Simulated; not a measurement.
# Pr4Co4Si2C2, PBE: a self-consistent calculation at fixed positions

Program: an electronic-structure code (development build), plane waves with its own PAW datasets. The cell matches entry 4338730 of the Crystallography Open Database, at 1.022 times its volume per atom.

## Input

Lengths are in Å, energies in eV and positions fractional. Keys for the starting density, mixing and convergence are left out.

```yaml
crystal:
  lattice:
    - [0.0, 6.15076544, 0.0]
    - [2.01592362, -3.07538272, 4.52722848]
    - [-4.03184724, 0.0, 9.05445696]
  atoms:
    - { symbol: Pr, position: [0.404955, 0.80991, 0.904955] }
    - { symbol: Pr, position: [0.904955, 0.80991, 0.404955] }
    - { symbol: Pr, position: [0.095045, 0.19009, 0.595045] }
    - { symbol: Pr, position: [0.595045, 0.19009, 0.095045] }
    - { symbol: Co, position: [0.0456, 0.5, 0.75] }
    - { symbol: Co, position: [0.5456, 0.5, 0.25] }
    - { symbol: Co, position: [0.4544, 0.5, 0.75] }
    - { symbol: Co, position: [0.9544, 0.5, 0.25] }
    - { symbol: Si, position: [0.0, 0.0, 0.0] }
    - { symbol: Si, position: [0.5, 0.0, 0.5] }
    - { symbol: C, position: [0.25, 0.5, 0.25] }
    - { symbol: C, position: [0.75, 0.5, 0.75] }
kpoints:
  mp_grid: { grid: [4, 5, 3], shift: [0.0, 0.0, 0.0] }
magnetization:
  spin_polarized: true
scf:
  occupations: { method: fermi_dirac, width: 0.1345 }
hamiltonian:
  pseudopotentials: { kind: paw }
  xc: pbe
basis:
  ecutwfc: 420
```

## Result

- Free energy: -50022.2768 eV per cell, -4168.5231 eV per atom (its zero depends on the PAW datasets)
- Energy extrapolated to zero smearing: -50021.4524 eV per cell
- Valence electrons: 136
- k-points at the start of the run: 31
- Spin: collinear
- Total spin moment of the cell: about 9.4 μB

Electrons near each atom are the smooth valence density's integral over a sphere (radii in Å: Pr 1.40, Co 1.39, Si 1.40, C 1.06). The spheres may overlap, only waves up to 11 Å⁻¹ are summed, and the values aren't ionic charges. The spin moments are the program's own, from other spheres that don't overlap.

| Atom | Electrons | Spin moment, μB |
|---|---|---|
| Pr 1 | 10.44 | 2.05 |
| Pr 2 | 10.44 | 2.05 |
| Pr 3 | 10.44 | 2.05 |
| Pr 4 | 10.44 | 2.05 |
| Co 5 | 17.16 | 0.00 |
| Co 6 | 17.16 | 0.00 |
| Co 7 | 17.16 | 0.00 |
| Co 8 | 17.16 | 0.00 |
| Si 9 | 3.42 | -0.01 |
| Si 10 | 3.42 | -0.01 |
| C 11 | 3.89 | 0.00 |
| C 12 | 3.89 | 0.00 |

Long-wave Fourier components of the smooth valence density, as its integral over the cell times exp(-iG·r), in electrons:

| h k l | d, Å | Re | Im |
|---|---|---|---|
| 1 0 1 | 5.088 | 1.92 | 0.00 |
| 1 -1 -1 | 5.088 | 1.91 | 0.00 |
| 0 1 2 | 4.527 | 45.2 | 0.00 |
| 0 0 2 | 3.683 | -47.0 | 0.00 |
| 0 1 0 | 3.683 | -47.0 | 0.00 |
| 1 0 -1 | 3.372 | -33.1 | 0.00 |
| 1 -1 1 | 3.372 | -33.1 | 0.00 |
| 2 -1 0 | 3.075 | -12.5 | 0.00 |
| 1 1 3 | 2.709 | 28.1 | 0.00 |
| 1 -2 -3 | 2.709 | 28.1 | 0.00 |
| 1 0 3 | 2.704 | 6.30 | 0.00 |
| 1 1 1 | 2.704 | 6.30 | 0.00 |
| 1 -2 -1 | 2.704 | 6.30 | 0.00 |
| 1 -1 -3 | 2.704 | 6.30 | 0.00 |

This state isn't known to be the ground state. An open f shell has many self-consistent states, and a run often ends in a higher one.
